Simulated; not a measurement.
# Cu3VSe4, a composed functional: a self-consistent calculation at fixed positions

Program: an electronic-structure code (development build), plane waves with its own PAW datasets. The cell matches entry 8101225 of the Crystallography Open Database, at 1.000 times its volume per atom.

## Input

Lengths are in Å, energies in eV and positions fractional. Keys for the starting density, mixing and convergence are left out.

```yaml
crystal:
  lattice:
    - [5.56402826, 0.0, 0.0]
    - [0.0, 5.56402826, 0.0]
    - [0.0, 0.0, 5.56402826]
  atoms:
    - { symbol: Cu, position: [0.0, 0.5, 0.5] }
    - { symbol: Cu, position: [0.5, 0.0, 0.5] }
    - { symbol: Cu, position: [0.5, 0.5, 0.0] }
    - { symbol: V, position: [0.5, 0.5, 0.5] }
    - { symbol: Se, position: [0.2554, 0.2554, 0.2554] }
    - { symbol: Se, position: [0.2554, 0.7446, 0.7446] }
    - { symbol: Se, position: [0.7446, 0.7446, 0.2554] }
    - { symbol: Se, position: [0.7446, 0.2554, 0.7446] }
kpoints:
  mp_grid: { grid: [3, 3, 3], shift: [0.0, 0.0, 0.0] }
magnetization:
  spin_polarized: false
scf:
  occupations: { method: fermi_dirac }
  lower_state_search: "off"
hamiltonian:
  pseudopotentials: { kind: paw }
  xc: { exchange: { rpbe: 0.27, slater: 0.73 }, correlation: pbe }
basis:
  ecutwfc: 420
```

## Result

- Free energy: -44039.9440 eV per cell, -5504.9930 eV per atom (its zero depends on the PAW datasets)
- Energy extrapolated to zero smearing: -44039.9421 eV per cell
- Valence electrons: 134
- k-points at the start of the run: 4
- Spin: not polarised

Electrons near each atom are the smooth valence density's integral over a sphere (radii in Å: Cu 1.40, V 1.40, Se 1.40). The spheres may overlap, only waves up to 11 Å⁻¹ are summed, and the values aren't ionic charges.

| Atom | Electrons |
|---|---|
| Cu 1 | 18.72 |
| Cu 2 | 18.72 |
| Cu 3 | 18.72 |
| V 4 | 12.48 |
| Se 5 | 15.10 |
| Se 6 | 15.10 |
| Se 7 | 15.10 |
| Se 8 | 15.10 |

Long-wave Fourier components of the smooth valence density, as its integral over the cell times exp(-iG·r), in electrons:

| h k l | d, Å | Re | Im |
|---|---|---|---|
| 0 0 1 | 5.564 | -30.4 | 0.00 |
| 0 1 0 | 5.564 | -30.4 | 0.00 |
| 1 0 0 | 5.564 | -30.4 | 0.00 |
| 0 1 1 | 3.934 | -6.24 | 0.00 |
| 0 1 -1 | 3.934 | -6.24 | 0.00 |
| 1 0 1 | 3.934 | -6.24 | 0.00 |
| 1 0 -1 | 3.934 | -6.24 | 0.00 |
| 1 1 0 | 3.934 | -6.24 | 0.00 |
| 1 -1 0 | 3.934 | -6.24 | 0.00 |
| 1 1 1 | 3.212 | 36.2 | 45.1 |
| 1 1 -1 | 3.212 | 36.2 | -45.1 |
| 1 -1 1 | 3.212 | 36.2 | -45.1 |
| 1 -1 -1 | 3.212 | 36.2 | 45.1 |
| 0 0 2 | 2.782 | 8.70 | 0.00 |

This state isn't known to be the ground state.
